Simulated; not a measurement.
# Ba2Te2, r2SCAN: a self-consistent calculation at fixed positions

Program: an electronic-structure code (development build), plane waves with its own PAW datasets. The cell is a slab in vacuum. It was generated, and needn't be a real material.

## Input

Lengths are in Å, energies in eV and positions fractional. Keys for the starting density, mixing and convergence are left out.

```yaml
crystal:
  lattice:
    - [5.130389, 0.0, 0.0]
    - [-2.538276, -4.277441, 0.0]
    - [0.0, 0.0, 18.402541]
  atoms:
    - { symbol: Ba, position: [0.733565, 0.228765, 0.169535] }
    - { symbol: Ba, position: [0.409354, 0.578832, 0.382312] }
    - { symbol: Te, position: [0.406145, 0.57127, 0.05322] }
    - { symbol: Te, position: [0.10674, 0.912641, 0.286973] }
kpoints:
  mp_grid: { grid: [4, 4, 1], shift: [0.0, 0.5, 0.0] }
magnetization:
  spin_polarized: false
scf:
  occupations: { method: fermi_dirac }
  lower_state_search: "off"
hamiltonian:
  pseudopotentials: { kind: paw }
  xc: r2scan
basis:
  ecutwfc: 500
```

## Result

- Free energy: -25923.3507 eV per cell, -6480.8377 eV per atom (its zero depends on the PAW datasets)
- Energy extrapolated to zero smearing: -25923.2627 eV per cell
- Valence electrons: 52
- k-points at the start of the run: 8
- Spin: not polarised

Electrons near each atom are the smooth valence density's integral over a sphere (radii in Å: Ba 1.40, Te 1.40). The spheres may overlap, only waves up to 11 Å⁻¹ are summed, and the values aren't ionic charges.

| Atom | Electrons |
|---|---|
| Ba 1 | 7.31 |
| Ba 2 | 7.32 |
| Te 3 | 14.00 |
| Te 4 | 14.22 |

Long-wave Fourier components of the smooth valence density, as its integral over the cell times exp(-iG·r), in electrons:

| h k l | d, Å | Re | Im |
|---|---|---|---|
| 0 0 1 | 18.402 | 9.02 | -35.3 |
| 0 0 2 | 9.201 | -5.43 | -1.34 |
| 0 0 3 | 6.134 | 13.7 | -6.43 |
| 0 0 4 | 4.601 | 1.78 | -16.0 |
| 1 0 0 | 4.412 | -5.82 | -11.9 |
| 1 -1 0 | 4.388 | 7.54 | 4.01 |
| 1 0 1 | 4.290 | -15.4 | -2.10 |
| 1 0 -1 | 4.290 | -1.78 | 2.54 |
| 0 1 0 | 4.277 | -4.57 | 8.74 |
| 1 -1 1 | 4.268 | -4.05 | 5.96 |
| 1 -1 -1 | 4.268 | 4.51 | 12.1 |
| 0 1 1 | 4.166 | -3.86 | -4.83 |
| 0 1 -1 | 4.166 | -13.6 | 2.84 |
| 1 0 2 | 3.978 | -9.43 | 4.85 |

This state isn't known to be the ground state.
